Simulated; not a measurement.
# Zn2P2Lu, a composed functional: a self-consistent calculation at fixed positions

Program: an electronic-structure code (development build), plane waves with its own PAW datasets. The cell is a known structure type with other elements put in, at an estimated volume. It was generated, and needn't be a real material.

## Input

Lengths are in Å, energies in eV and positions fractional. Keys for the starting density, mixing and convergence are left out.

```yaml
crystal:
  lattice:
    - [2.000051, 3.464187, 0.0]
    - [-2.000051, 3.464187, 0.0]
    - [0.0, 0.0, 6.685672]
  atoms:
    - { symbol: Zn, position: [0.3333, 0.3334, 0.634] }
    - { symbol: Zn, position: [0.6667, 0.6666, 0.366] }
    - { symbol: P, position: [0.3333, 0.3334, 0.2589] }
    - { symbol: P, position: [0.6667, 0.6666, 0.7411] }
    - { symbol: Lu, position: [0.0, 0.0, 0.0] }
kpoints:
  mp_grid: { grid: [3, 3, 2], shift: [0, 0, 0] }
magnetization:
  spin_polarized: false
scf:
  occupations: { method: fermi_dirac }
hamiltonian:
  pseudopotentials: { kind: paw }
  xc:
    exchange: pbe
    correlation: pbe
    exx: { coeff: 0.12, omega: 0.328 }
basis:
  ecutwfc: 420
```

## Result

The hybrid ran on the mesh above. Its free energy and density were then corrected to a 5×5×3 mesh, by adding the change that a PBE run showed between the two meshes.

- Free energy: -22885.1750 eV per cell, -4577.0350 eV per atom (its zero depends on the PAW datasets)
- Valence electrons: 59
- k-points at the start of the run: 8
- Spin: not polarised

Electrons near each atom are the smooth valence density's integral over a sphere (radii in Å: Zn 1.40, P 1.39, Lu 1.40). The spheres may overlap, only waves up to 11 Å⁻¹ are summed, and the values aren't ionic charges.

| Atom | Electrons |
|---|---|
| Zn 1 | 11.40 |
| Zn 2 | 11.40 |
| P 3 | 4.71 |
| P 4 | 4.71 |
| Lu 5 | 22.79 |

Long-wave Fourier components of the smooth valence density, as its integral over the cell times exp(-iG·r), in electrons:

| h k l | d, Å | Re | Im |
|---|---|---|---|
| 0 0 1 | 6.686 | 7.62 | 0.00 |
| 0 1 0 | 3.464 | 7.08 | 0.00 |
| 1 1 0 | 3.464 | 7.10 | 0.00 |
| 1 0 0 | 3.464 | 7.10 | 0.00 |
| 0 0 2 | 3.343 | 11.7 | 0.00 |
| 0 1 1 | 3.076 | 30.9 | 0.00 |
| 0 1 -1 | 3.076 | 15.4 | 0.00 |
| 1 1 1 | 3.076 | 15.4 | 0.00 |
| 1 1 -1 | 3.076 | 30.9 | 0.00 |
| 1 0 1 | 3.076 | 30.9 | 0.00 |
| 1 0 -1 | 3.076 | 15.4 | 0.00 |
| 0 1 2 | 2.405 | 4.07 | 0.00 |
| 0 1 -2 | 2.405 | 29.0 | 0.00 |
| 1 0 2 | 2.405 | 4.06 | 0.00 |

This state isn't known to be the ground state.
